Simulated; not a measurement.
# F6OPb, PBE with spin-orbit coupling: a self-consistent calculation at fixed positions

Program: an electronic-structure code (development build), plane waves with its own PAW datasets. The cell is a known structure type with other elements put in, then strained and with its atoms displaced. It was generated, and needn't be a real material.

## Input

Lengths are in Å, energies in eV and positions fractional. Keys for the starting density, mixing and convergence are left out.

```yaml
crystal:
  lattice:
    - [4.463009, 0.008451, -0.002158]
    - [-0.522366, 4.438204, 0.026615]
    - [-0.534013, -0.574074, 4.378699]
  atoms:
    - { symbol: F, position: [0.264427, 0.211867, 0.84025] }
    - { symbol: F, position: [0.869344, 0.275245, 0.288056] }
    - { symbol: F, position: [0.290881, 0.846965, 0.266565] }
    - { symbol: F, position: [0.678718, 0.702936, 0.163605] }
    - { symbol: F, position: [0.704691, 0.123579, 0.738355] }
    - { symbol: F, position: [0.168513, 0.677548, 0.692736] }
    - { symbol: O, position: [0.475654, 0.495296, 0.488909] }
    - { symbol: Pb, position: [0.001039, 0.996891, 0.01961] }
kpoints:
  mp_grid: { grid: [4, 4, 4], shift: [0.5, 0.5, 0.0] }
magnetization:
  noncollinear: true
  spin_orbit: true
scf:
  occupations: { method: gaussian, width: 0.0102 }
hamiltonian:
  pseudopotentials: { kind: paw_fr }
  xc: pbe
basis:
  ecutwfc: 420
```

## Result

- Free energy: -17342.9694 eV per cell, -2167.8712 eV per atom (its zero depends on the PAW datasets)
- Energy extrapolated to zero smearing: -17342.9693 eV per cell
- Valence electrons: 62
- k-points at the start of the run: 32
- Spin: spinor wavefunctions, with every site's spin moment under 0.01 μB

Electrons near each atom are the smooth valence density's integral over a sphere (radii in Å: F 0.96, O 0.95, Pb 1.40). The spheres may overlap, only waves up to 11 Å⁻¹ are summed, and the values aren't ionic charges.

| Atom | Electrons |
|---|---|
| F 1 | 6.83 |
| F 2 | 6.78 |
| F 3 | 6.75 |
| F 4 | 6.60 |
| F 5 | 6.70 |
| F 6 | 6.55 |
| O 7 | 5.00 |
| Pb 8 | 13.66 |

Long-wave Fourier components of the smooth valence density, as its integral over the cell times exp(-iG·r), in electrons:

| h k l | d, Å | Re | Im |
|---|---|---|---|
| 0 1 0 | 4.405 | 8.82 | 0.03 |
| 1 0 0 | 4.393 | 5.62 | -2.28 |
| 0 0 1 | 4.382 | 6.55 | -1.82 |
| 1 0 -1 | 3.335 | 2.28 | 1.51 |
| 1 -1 0 | 3.334 | 2.71 | 3.03 |
| 0 1 -1 | 3.319 | 5.03 | -1.76 |
| 0 1 1 | 2.930 | 18.7 | 0.68 |
| 1 1 0 | 2.926 | 14.2 | -2.81 |
| 1 0 1 | 2.912 | 14.4 | 0.65 |
| 1 -1 -1 | 2.665 | 10.6 | -0.13 |
| 1 1 -1 | 2.654 | 14.0 | 0.15 |
| 1 -1 1 | 2.643 | 12.2 | -3.23 |
| 1 1 1 | 2.260 | -19.6 | -5.63 |
| 0 2 0 | 2.203 | -7.43 | -6.31 |

A later search on this cell and these settings reached a state 75 meV per atom lower, so the state above isn't the ground state.
